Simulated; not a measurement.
# Si3BiO6, PBE with spin-orbit coupling: a self-consistent calculation at fixed positions

Program: an electronic-structure code (development build), plane waves with its own PAW datasets. The cell is a known structure type with other elements put in, at an estimated volume. It was generated, and needn't be a real material.

## Input

Lengths are in Å, energies in eV and positions fractional. Keys for the starting density, mixing and convergence are left out.

```yaml
crystal:
  lattice:
    - [3.842441, 2.696081, 0.0]
    - [3.842441, -2.696081, 0.0]
    - [1.892408, 0.0, -6.768712]
  atoms:
    - { symbol: Si, position: [0.709, 0.291, 0.5] }
    - { symbol: Si, position: [0.308, 0.196, 0.306] }
    - { symbol: Si, position: [0.804, 0.692, 0.694] }
    - { symbol: Bi, position: [0.0, 0.0, 0.0] }
    - { symbol: O, position: [0.395, 0.313, 0.451] }
    - { symbol: O, position: [0.687, 0.605, 0.549] }
    - { symbol: O, position: [0.498, 0.086, 0.124] }
    - { symbol: O, position: [0.914, 0.502, 0.876] }
    - { symbol: O, position: [0.793, 0.023, 0.684] }
    - { symbol: O, position: [0.977, 0.207, 0.316] }
kpoints:
  mp_grid: { grid: [4, 4, 3], shift: [0.5, 0.5, 0.0] }
magnetization:
  noncollinear: true
  spin_orbit: true
scf:
  occupations: { method: fermi_dirac }
hamiltonian:
  pseudopotentials: { kind: paw_fr }
  xc: pbe
basis:
  ecutwfc: 420
```

## Result

- Free energy: -17747.8303 eV per cell, -1774.7830 eV per atom (its zero depends on the PAW datasets)
- Energy extrapolated to zero smearing: -17747.7864 eV per cell
- Valence electrons: 63
- k-points at the start of the run: 16
- Spin: spinor wavefunctions, with every site's spin moment under 0.01 μB

Electrons near each atom are the smooth valence density's integral over a sphere (radii in Å: Si 1.40, Bi 1.40, O 0.95). The spheres may overlap, only waves up to 11 Å⁻¹ are summed, and the values aren't ionic charges.

| Atom | Electrons |
|---|---|
| Si 1 | 8.17 |
| Si 2 | 8.39 |
| Si 3 | 8.39 |
| Bi 4 | 12.85 |
| O 5 | 6.16 |
| O 6 | 6.16 |
| O 7 | 5.90 |
| O 8 | 5.90 |
| O 9 | 6.07 |
| O 10 | 6.07 |

Long-wave Fourier components of the smooth valence density, as its integral over the cell times exp(-iG·r), in electrons:

| h k l | d, Å | Re | Im |
|---|---|---|---|
| 0 0 1 | 6.769 | 0.84 | 0.00 |
| 0 1 0 | 4.358 | 9.86 | -11.8 |
| 1 0 0 | 4.358 | 9.86 | 11.8 |
| 0 1 1 | 3.961 | 1.98 | -1.49 |
| 1 0 1 | 3.961 | 1.98 | 1.49 |
| 1 1 0 | 3.700 | 0.76 | 0.00 |
| 1 1 1 | 3.692 | 2.09 | 0.00 |
| 0 1 -1 | 3.425 | 21.7 | 7.77 |
| 1 0 -1 | 3.425 | 21.7 | -7.77 |
| 0 0 2 | 3.384 | 9.52 | 0.00 |
| 1 1 -1 | 2.932 | 4.27 | 0.00 |
| 1 1 2 | 2.919 | 11.1 | 0.00 |
| 0 1 2 | 2.905 | 4.71 | -7.88 |
| 1 0 2 | 2.905 | 4.71 | 7.88 |

This state isn't known to be the ground state.
